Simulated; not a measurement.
# SnP, a composed functional: a self-consistent calculation at fixed positions

Program: an electronic-structure code (development build), plane waves with its own PAW datasets. The cell is a slab in vacuum. It was generated, and needn't be a real material.

## Input

Lengths are in Å, energies in eV and positions fractional. Keys for the starting density, mixing and convergence are left out.

```yaml
crystal:
  lattice:
    - [4.059093, 0.0, 0.0]
    - [2.025394, -3.179795, 0.0]
    - [0.0, 0.0, 18.74534462]
  atoms:
    - { symbol: Sn, position: [0.878269, 0.964544, 0.45344592] }
    - { symbol: P, position: [0.379878, 0.123637, 0.54655408] }
kpoints:
  mp_grid: { grid: [5, 6, 1], shift: [0.0, 0.5, 0.0] }
magnetization:
  spin_polarized: false
scf:
  occupations: { method: fermi_dirac }
  lower_state_search: "off"
hamiltonian:
  pseudopotentials: { kind: paw }
  xc: { exchange: { slater: 0.17, pbe: 0.83 }, correlation: pbesol }
efield:
  axis: 3
  dipole_correction: true
basis:
  ecutwfc: 420
```

## Result

- Free energy: -6748.2430 eV per cell, -3374.1215 eV per atom (its zero depends on the PAW datasets)
- Energy extrapolated to zero smearing: -6748.2054 eV per cell
- Valence electrons: 19
- k-points at the start of the run: 15
- Spin: not polarised

Electrons near each atom are the smooth valence density's integral over a sphere (radii in Å: Sn 1.40, P 1.39). The spheres may overlap, only waves up to 11 Å⁻¹ are summed, and the values aren't ionic charges.

| Atom | Electrons |
|---|---|
| Sn 1 | 12.12 |
| P 2 | 4.07 |

Long-wave Fourier components of the smooth valence density, as its integral over the cell times exp(-iG·r), in electrons:

| h k l | d, Å | Re | Im |
|---|---|---|---|
| 0 0 1 | 18.745 | -17.8 | -2.54 |
| 0 0 2 | 9.373 | 14.6 | 4.69 |
| 0 0 3 | 6.248 | -10.1 | -6.20 |
| 0 0 4 | 4.686 | 5.47 | 6.95 |
| 0 0 5 | 3.749 | -1.34 | -6.98 |
| 1 0 0 | 3.424 | 4.92 | 4.68 |
| 1 1 0 | 3.420 | 2.77 | 7.57 |
| 1 0 1 | 3.368 | -2.48 | -6.77 |
| 1 0 -1 | 3.368 | -6.85 | -2.14 |
| 1 1 1 | 3.364 | -0.50 | -9.20 |
| 1 1 -1 | 3.364 | -4.78 | -5.12 |
| 1 0 2 | 3.216 | -0.06 | 8.04 |
| 1 0 -2 | 3.216 | 7.94 | -0.42 |
| 1 1 2 | 3.212 | -1.68 | 9.72 |

This state isn't known to be the ground state.
